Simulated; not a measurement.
# ZnGeLi, PBE: a self-consistent calculation at fixed positions

Program: an electronic-structure code (development build), plane waves with its own PAW datasets. The cell is a crystal's, with a point defect. It was generated, and needn't be a real material.

## Input

Lengths are in Å, energies in eV and positions fractional. Keys for the starting density, mixing and convergence are left out.

```yaml
crystal:
  lattice:
    - [-0.122013, 3.048463, 3.130457]
    - [2.982806, -0.089843, 3.098287]
    - [3.020926, 3.054414, -0.127964]
  atoms:
    - { symbol: Zn, position: [0.764314, 0.744377, 0.739886] }
    - { symbol: Ge, position: [0.508123, 0.491703, 0.502419] }
    - { symbol: Li, position: [0.008907, 0.005639, 0.02127] }
kpoints:
  mp_grid: { grid: [5, 5, 5], shift: [0.0, 0.5, 0.0] }
magnetization:
  spin_polarized: false
scf:
  occupations: { method: fermi_dirac, width: 0.0648 }
  lower_state_search: "off"
hamiltonian:
  pseudopotentials: { kind: paw }
  xc: pbe
basis:
  ecutwfc: 420
```

## Result

- Free energy: -7819.0040 eV per cell, -2606.3347 eV per atom (its zero depends on the PAW datasets)
- Energy extrapolated to zero smearing: -7818.9961 eV per cell
- Valence electrons: 29
- k-points at the start of the run: 63
- Spin: not polarised

Electrons near each atom are the smooth valence density's integral over a sphere (radii in Å: Zn 1.40, Ge 1.40, Li 1.40). The spheres may overlap, only waves up to 11 Å⁻¹ are summed, and the values aren't ionic charges.

| Atom | Electrons |
|---|---|
| Zn 1 | 11.21 |
| Ge 2 | 12.72 |
| Li 3 | 2.64 |

Long-wave Fourier components of the smooth valence density, as the integral over the cell of the density times exp(-iG·r), in electrons:

| h k l | d, Å | Re | Im |
|---|---|---|---|
| 0 0 1 | 3.655 | -9.27 | 9.13 |
| 1 0 0 | 3.650 | -7.81 | 9.65 |
| 0 1 0 | 3.599 | -8.91 | 8.56 |
| 1 1 1 | 3.462 | -8.39 | -9.32 |
| 1 1 0 | 3.174 | 3.14 | 0.31 |
| 1 0 1 | 3.094 | 3.02 | -0.77 |
| 0 1 1 | 3.059 | 3.05 | -0.80 |
| 1 0 -1 | 2.262 | 16.5 | -1.24 |
| 0 1 -1 | 2.252 | 16.4 | 0.49 |
| 1 -1 0 | 2.207 | 16.1 | -1.69 |
| 2 1 1 | 2.182 | 16.0 | -1.48 |
| 1 2 1 | 2.147 | 15.9 | 0.20 |
| 1 1 2 | 2.145 | 15.8 | -0.27 |
| 1 1 -1 | 1.943 | -4.90 | 6.07 |

This state isn't known to be the ground state.
